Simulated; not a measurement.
# CuAl11As12, PBE +U: a self-consistent calculation at fixed positions

Program: an electronic-structure code (development build), plane waves with its own PAW datasets. The cell is a crystal's, with a point defect. It was generated, and needn't be a real material.

## Input

Lengths are in Å, energies in eV and positions fractional. Keys for the starting density, mixing and convergence are left out.

```yaml
crystal:
  lattice:
    - [0.0, 5.64357434, 5.64357434]
    - [5.64357434, 0.0, 5.64357434]
    - [8.4653615, 8.4653615, 0.0]
  atoms:
    - { symbol: Cu, position: [0.0, 0.0, 0.0], spin: 1.0 }
    - { symbol: Al, position: [0.0, 0.0, 0.333333333] }
    - { symbol: Al, position: [0.0, 0.0, 0.666666667] }
    - { symbol: Al, position: [0.0, 0.5, 0.0] }
    - { symbol: Al, position: [0.0, 0.5, 0.333333333] }
    - { symbol: Al, position: [0.0, 0.5, 0.666666667] }
    - { symbol: Al, position: [0.5, 0.0, 0.0] }
    - { symbol: Al, position: [0.5, 0.0, 0.333333333] }
    - { symbol: Al, position: [0.5, 0.0, 0.666666667] }
    - { symbol: Al, position: [0.5, 0.5, 0.0] }
    - { symbol: Al, position: [0.5, 0.5, 0.333333333] }
    - { symbol: Al, position: [0.5, 0.5, 0.666666667] }
    - { symbol: As, position: [0.125423965, 0.125423965, 0.083615976] }
    - { symbol: As, position: [0.125, 0.125, 0.416666667] }
    - { symbol: As, position: [0.125423965, 0.125423965, 0.749152071] }
    - { symbol: As, position: [0.125423965, 0.623728106, 0.083615976] }
    - { symbol: As, position: [0.125, 0.625, 0.416666667] }
    - { symbol: As, position: [0.125, 0.625, 0.75] }
    - { symbol: As, position: [0.623728106, 0.125423965, 0.083615976] }
    - { symbol: As, position: [0.625, 0.125, 0.416666667] }
    - { symbol: As, position: [0.625, 0.125, 0.75] }
    - { symbol: As, position: [0.625, 0.625, 0.083333333] }
    - { symbol: As, position: [0.625, 0.625, 0.416666667] }
    - { symbol: As, position: [0.625, 0.625, 0.75] }
kpoints:
  mp_grid: { grid: [3, 3, 2], shift: [0.5, 0.5, 0.0] }
magnetization:
  spin_polarized: true
scf:
  occupations: { method: fermi_dirac, width: 0.0179 }
hamiltonian:
  pseudopotentials: { kind: paw }
  xc: pbe
  hubbard:
    projectors: all-electron-ortho-atomic
    sites: [{ species: Cu, l: d, u_eff: 2.78 }]
basis:
  ecutwfc: 420
total_charge: -1
```

## Result

- Free energy: -70813.4705 eV per cell, -2950.5613 eV per atom (its zero depends on the PAW datasets)
- Energy extrapolated to zero smearing: -70813.4671 eV per cell
- Valence electrons: 233
- k-points at the start of the run: 8
- Spin: collinear, with every site's spin moment under 0.01 μB

Electrons near each atom are the smooth valence density's integral over a sphere (radii in Å: Cu 1.40, Al 1.40, As 1.40). The spheres may overlap, only waves up to 11 Å⁻¹ are summed, and the values aren't ionic charges.

| Atom | Electrons |
|---|---|
| Cu 1 | 18.60 |
| Al 2 | 2.26 |
| Al 3 | 2.26 |
| Al 4 | 2.26 |
| Al 5 | 2.26 |
| Al 6 | 2.26 |
| Al 7 | 2.26 |
| Al 8 | 2.26 |
| Al 9 | 2.26 |
| Al 10 | 2.25 |
| Al 11 | 2.25 |
| Al 12 | 2.25 |
| As 13 | 14.28 |
| As 14 | 14.35 |
| As 15 | 14.29 |
| As 16 | 14.27 |
| As 17 | 14.35 |
| As 18 | 14.35 |
| As 19 | 14.27 |
| As 20 | 14.35 |
| As 21 | 14.35 |
| As 22 | 14.34 |
| As 23 | 14.34 |
| As 24 | 14.34 |

Eigenvalues of the Hubbard occupation matrices (spin up; spin down):

- Cu 1 3d: 0.96 0.96 0.98 0.99 0.99; 0.96 0.96 0.98 0.99 0.99

Long-wave Fourier components of the smooth valence density, as its integral over the cell times exp(-iG·r), in electrons:

| h k l | d, Å | Re | Im |
|---|---|---|---|
| 0 0 1 | 9.775 | 15.9 | -0.08 |
| 1 1 1 | 6.912 | 15.7 | 0.13 |
| 0 1 0 | 6.517 | 15.7 | -0.26 |
| 1 0 0 | 6.517 | 15.7 | -0.26 |
| 0 1 1 | 6.517 | 15.6 | -0.03 |
| 1 0 1 | 6.517 | 15.6 | -0.03 |
| 1 1 0 | 5.644 | 15.3 | -0.02 |
| 1 1 2 | 5.644 | 15.5 | 0.22 |
| 0 0 2 | 4.888 | 15.4 | -0.33 |
| 0 1 -1 | 4.742 | 15.3 | -0.09 |
| 1 0 -1 | 4.742 | 15.3 | -0.09 |
| 0 1 2 | 4.742 | 15.1 | -0.01 |
| 1 0 2 | 4.742 | 15.1 | -0.01 |
| 1 -1 0 | 3.991 | 15.1 | 0.00 |

This state isn't known to be the ground state.
